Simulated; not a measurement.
# EuBi2Mg2, r2SCAN: a self-consistent calculation at fixed positions

Program: an electronic-structure code (development build), plane waves with its own PAW datasets. The cell matches entry 4326719 of the Crystallography Open Database, at 0.984 times its volume per atom.

## Input

Lengths are in Å, energies in eV and positions fractional. Keys for the starting density, mixing and convergence are left out.

```yaml
crystal:
  lattice:
    - [4.746128, 0.0, 0.0]
    - [-2.373064, 4.110271, 0.0]
    - [0.0, 0.0, 7.794667]
  atoms:
    - { symbol: Eu, position: [0.0, 0.0, 0.0] }
    - { symbol: Bi, position: [0.6667, 0.3333, 0.24992] }
    - { symbol: Bi, position: [0.3333, 0.6667, 0.75008] }
    - { symbol: Mg, position: [0.6667, 0.3333, 0.6276] }
    - { symbol: Mg, position: [0.3333, 0.6667, 0.3724] }
kpoints:
  mp_grid: { grid: [5, 5, 3], shift: [0.0, 0.0, 0.0] }
magnetization:
  spin_polarized: false
scf:
  occupations: { method: fermi_dirac }
  lower_state_search: standard
hamiltonian:
  pseudopotentials: { kind: paw }
  xc: r2scan
basis:
  ecutwfc: 500
```

## Result

- Free energy: -37451.0102 eV per cell, -7490.2020 eV per atom (its zero depends on the PAW datasets)
- Energy extrapolated to zero smearing: -37450.9269 eV per cell
- Valence electrons: 67
- k-points at the start of the run: 24
- Spin: not polarised

Electrons near each atom are the smooth valence density's integral over a sphere (radii in Å: Eu 1.40, Bi 1.40, Mg 1.40). The spheres may overlap, only waves up to 11 Å⁻¹ are summed, and the values aren't ionic charges.

| Atom | Electrons |
|---|---|
| Eu 1 | 14.70 |
| Bi 2 | 13.09 |
| Bi 3 | 13.09 |
| Mg 4 | 8.85 |
| Mg 5 | 8.85 |

Long-wave Fourier components of the smooth valence density, as its integral over the cell times exp(-iG·r), in electrons:

| h k l | d, Å | Re | Im |
|---|---|---|---|
| 0 0 1 | 7.795 | 2.36 | 0.00 |
| 1 0 0 | 4.110 | -6.40 | 0.00 |
| 0 1 0 | 4.110 | -6.40 | 0.00 |
| 1 -1 0 | 4.110 | -6.43 | 0.00 |
| 0 0 2 | 3.897 | -9.08 | 0.00 |
| 0 1 1 | 3.636 | 9.36 | 0.00 |
| 0 1 -1 | 3.636 | 23.6 | 0.00 |
| 1 0 1 | 3.636 | 23.6 | 0.00 |
| 1 0 -1 | 3.636 | 9.36 | 0.00 |
| 1 -1 1 | 3.636 | 9.37 | 0.00 |
| 1 -1 -1 | 3.636 | 23.6 | 0.00 |
| 0 1 2 | 2.828 | 4.90 | 0.00 |
| 0 1 -2 | 2.828 | 28.7 | 0.00 |
| 1 0 2 | 2.828 | 28.7 | 0.00 |

This state isn't known to be the ground state.
